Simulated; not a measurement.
# Ni5Nd, PBE: a self-consistent calculation at fixed positions

Program: an electronic-structure code (development build), plane waves with its own PAW datasets. The cell matches entry 1538619 of the Crystallography Open Database, at 1.006 times its volume per atom.

## Input

Lengths are in Å, energies in eV and positions fractional. Keys for the starting density, mixing and convergence are left out.

```yaml
crystal:
  lattice:
    - [4.97075009, 0.0, 0.0]
    - [-2.48537505, 4.30479986, 0.0]
    - [0.0, 0.0, 4.03873445]
  atoms:
    - { symbol: Ni, position: [0.3333, 0.6667, 0.0], spin: 2.0 }
    - { symbol: Ni, position: [0.6666, 0.3333, 0.0], spin: 2.0 }
    - { symbol: Ni, position: [0.5, 0.0, 0.5], spin: 2.0 }
    - { symbol: Ni, position: [0.5, 0.5, 0.5], spin: 2.0 }
    - { symbol: Ni, position: [0.0, 0.5, 0.5], spin: 2.0 }
    - { symbol: Nd, position: [0.0, 0.0, 0.0], spin: 3.0 }
kpoints:
  mp_grid: { grid: [4, 4, 5], shift: [0.0, 0.0, 0.0] }
magnetization:
  spin_polarized: true
scf:
  occupations: { method: tetrahedron }
hamiltonian:
  pseudopotentials: { kind: paw }
  xc: pbe
basis:
  ecutwfc: 420
```

## Result

- Free energy: -36531.1437 eV per cell, -6088.5240 eV per atom (its zero depends on the PAW datasets)
- Valence electrons: 104
- k-points at the start of the run: 42 (the crystal's symmetry wasn't imposed)
- Spin: collinear
- Total spin moment of the cell: about 1.8 μB

Electrons near each atom are the smooth valence density's integral over a sphere (radii in Å: Ni 1.38, Nd 1.40). The spheres may overlap, only waves up to 11 Å⁻¹ are summed, and the values aren't ionic charges. The spin moments are the program's own, from other spheres that don't overlap.

| Atom | Electrons | Spin moment, μB |
|---|---|---|
| Ni 1 | 17.80 | -0.32 |
| Ni 2 | 17.80 | -0.32 |
| Ni 3 | 17.86 | -0.35 |
| Ni 4 | 17.86 | -0.34 |
| Ni 5 | 17.86 | -0.35 |
| Nd 6 | 11.56 | 3.11 |

Long-wave Fourier components of the smooth valence density, as its integral over the cell times exp(-iG·r), in electrons:

| h k l | d, Å | Re | Im |
|---|---|---|---|
| 0 1 0 | 4.305 | -21.8 | 0.00 |
| 1 -1 0 | 4.305 | -21.8 | 0.00 |
| 1 0 0 | 4.305 | -21.8 | 0.00 |
| 0 0 1 | 4.039 | -6.32 | 0.00 |
| 0 1 1 | 2.945 | 6.42 | 0.00 |
| 0 1 -1 | 2.945 | 6.41 | 0.00 |
| 1 -1 1 | 2.945 | 6.40 | 0.00 |
| 1 -1 -1 | 2.945 | 6.40 | 0.00 |
| 1 0 1 | 2.945 | 6.41 | 0.00 |
| 1 0 -1 | 2.945 | 6.40 | 0.00 |
| 1 -2 0 | 2.485 | 17.1 | 0.01 |
| 1 1 0 | 2.485 | 17.1 | 0.01 |
| 2 -1 0 | 2.485 | 17.1 | 0.02 |
| 0 2 0 | 2.152 | 25.9 | 0.00 |

This state isn't known to be the ground state. An open f shell has many self-consistent states, and a run often ends in a higher one.
